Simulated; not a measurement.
# Ta2Se4, PBE: a self-consistent calculation at fixed positions

Program: an electronic-structure code (development build), plane waves with its own PAW datasets. The cell is strained, with displaced atoms. It was generated, and needn't be a real material.

## Input

Lengths are in Å, energies in eV and positions fractional. Keys for the starting density, mixing and convergence are left out.

```yaml
crystal:
  lattice:
    - [3.541657, -0.068368, 0.01145]
    - [-1.830037, 2.963894, -0.004773]
    - [0.04243, 0.004076, 12.656232]
  atoms:
    - { symbol: Ta, position: [0.017563, 0.032684, 0.251739] }
    - { symbol: Ta, position: [0.984824, 0.98877, 0.747281] }
    - { symbol: Se, position: [0.331337, 0.65577, 0.116549] }
    - { symbol: Se, position: [0.680872, 0.315572, 0.626161] }
    - { symbol: Se, position: [0.329955, 0.680657, 0.383356] }
    - { symbol: Se, position: [0.684132, 0.349614, 0.884667] }
kpoints:
  mp_grid: { grid: [6, 6, 2], shift: [0.5, 0.5, 0.5] }
magnetization:
  spin_polarized: false
scf:
  occupations: { method: fermi_dirac }
  lower_state_search: "off"
hamiltonian:
  pseudopotentials: { kind: paw }
  xc: pbe
basis:
  ecutwfc: 420
```

## Result

- Free energy: -41745.3780 eV per cell, -6957.5630 eV per atom (its zero depends on the PAW datasets)
- Energy extrapolated to zero smearing: -41745.3053 eV per cell
- Valence electrons: 90
- k-points at the start of the run: 36
- Spin: not polarised

Electrons near each atom are the smooth valence density's integral over a sphere (radii in Å: Ta 1.40, Se 1.40). The spheres may overlap, only waves up to 11 Å⁻¹ are summed, and the values aren't ionic charges.

| Atom | Electrons |
|---|---|
| Ta 1 | 11.22 |
| Ta 2 | 11.30 |
| Se 3 | 15.13 |
| Se 4 | 15.29 |
| Se 5 | 15.17 |
| Se 6 | 15.10 |

Long-wave Fourier components of the smooth valence density, as its integral over the cell times exp(-iG·r), in electrons:

| h k l | d, Å | Re | Im |
|---|---|---|---|
| 0 0 1 | 12.656 | 0.40 | 0.58 |
| 0 0 2 | 6.328 | -17.1 | -0.22 |
| 0 0 3 | 4.219 | 2.75 | -1.36 |
| 0 0 4 | 3.164 | -30.4 | 3.19 |
| 1 -1 0 | 3.084 | -11.1 | 1.78 |
| 1 -1 1 | 3.000 | 26.8 | -1.79 |
| 1 -1 -1 | 2.992 | -23.0 | 0.56 |
| 1 0 0 | 2.978 | -6.56 | 0.72 |
| 0 1 0 | 2.928 | -8.55 | -0.76 |
| 1 0 1 | 2.902 | -27.4 | 1.45 |
| 1 0 -1 | 2.895 | 26.8 | -0.36 |
| 0 1 1 | 2.853 | 20.2 | -0.26 |
| 0 1 -1 | 2.852 | -25.9 | -0.15 |
| 1 -1 2 | 2.778 | -11.4 | 0.29 |

This state isn't known to be the ground state.
